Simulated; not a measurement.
# H3Cu2S8Ta2, PBE: a self-consistent calculation at fixed positions

Program: an electronic-structure code (development build), plane waves with its own PAW datasets. The cell is a crystal's, with a point defect. It was generated, and needn't be a real material.

## Input

Lengths are in Å, energies in eV and positions fractional. Keys for the starting density, mixing and convergence are left out.

```yaml
crystal:
  lattice:
    - [-5.217449, -0.031402, 0.046201]
    - [2.517534, -0.0904, 9.968304]
    - [2.644489, 5.833325, -0.084323]
  atoms:
    - { symbol: H, position: [0.579697, 0.108442, 0.767985] }
    - { symbol: H, position: [0.179803, 0.384566, 0.751359] }
    - { symbol: H, position: [0.443829, 0.895529, 0.260041] }
    - { symbol: Cu, position: [0.896103, 0.748453, 0.748917] }
    - { symbol: Cu, position: [0.120306, 0.254202, 0.226036] }
    - { symbol: S, position: [0.279455, 0.132563, 0.049556] }
    - { symbol: S, position: [0.894764, 0.135696, 0.457843] }
    - { symbol: S, position: [0.56275, 0.363749, 0.444758] }
    - { symbol: S, position: [0.788163, 0.367042, 0.055272] }
    - { symbol: S, position: [0.744925, 0.878559, 0.958382] }
    - { symbol: S, position: [0.096886, 0.863639, 0.546253] }
    - { symbol: S, position: [0.413664, 0.638467, 0.544933] }
    - { symbol: S, position: [0.203179, 0.632895, 0.936375] }
    - { symbol: Ta, position: [0.395913, 0.75567, 0.741875] }
    - { symbol: Ta, position: [0.628689, 0.253842, 0.247091] }
kpoints:
  mp_grid: { grid: [4, 2, 3], shift: [0.0, 0.5, 0.0] }
magnetization:
  spin_polarized: false
scf:
  occupations: { method: fermi_dirac }
  lower_state_search: "off"
hamiltonian:
  pseudopotentials: { kind: paw }
  xc: pbe
basis:
  ecutwfc: 420
```

## Result

- Free energy: -40361.7153 eV per cell, -2690.7810 eV per atom (its zero depends on the PAW datasets)
- Energy extrapolated to zero smearing: -40361.5229 eV per cell
- Valence electrons: 115
- k-points at the start of the run: 12
- Spin: not polarised

Electrons near each atom are the smooth valence density's integral over a sphere (radii in Å: H 0.66, Cu 1.40, S 1.32, Ta 1.40). The spheres may overlap, only waves up to 11 Å⁻¹ are summed, and the values aren't ionic charges.

| Atom | Electrons |
|---|---|
| H 1 | 0.41 |
| H 2 | 0.41 |
| H 3 | 0.41 |
| Cu 4 | 19.14 |
| Cu 5 | 19.08 |
| S 6 | 5.90 |
| S 7 | 5.57 |
| S 8 | 5.89 |
| S 9 | 5.95 |
| S 10 | 5.70 |
| S 11 | 5.73 |
| S 12 | 6.11 |
| S 13 | 5.65 |
| Ta 14 | 13.39 |
| Ta 15 | 13.59 |

Long-wave Fourier components of the smooth valence density, as its integral over the cell times exp(-iG·r), in electrons:

| h k l | d, Å | Re | Im |
|---|---|---|---|
| 0 1 0 | 9.989 | 0.62 | -0.86 |
| 0 0 1 | 5.816 | 1.98 | 0.86 |
| 0 1 -1 | 5.073 | 60.7 | -4.07 |
| 0 2 0 | 4.994 | -57.1 | 2.60 |
| 0 1 1 | 4.981 | -60.0 | -3.48 |
| 1 0 -1 | 4.676 | 9.25 | -2.16 |
| 1 -1 -1 | 4.624 | -10.4 | 1.38 |
| 1 0 0 | 4.619 | 10.8 | -1.08 |
| 1 -1 0 | 4.603 | 7.52 | 0.23 |
| 1 1 -1 | 3.930 | -1.45 | -0.75 |
| 1 1 0 | 3.875 | 1.07 | 1.80 |
| 1 -2 0 | 3.847 | -0.71 | 0.70 |
| 1 -2 -1 | 3.839 | 0.44 | 2.32 |
| 0 2 -1 | 3.829 | -3.24 | 0.20 |

This state isn't known to be the ground state.
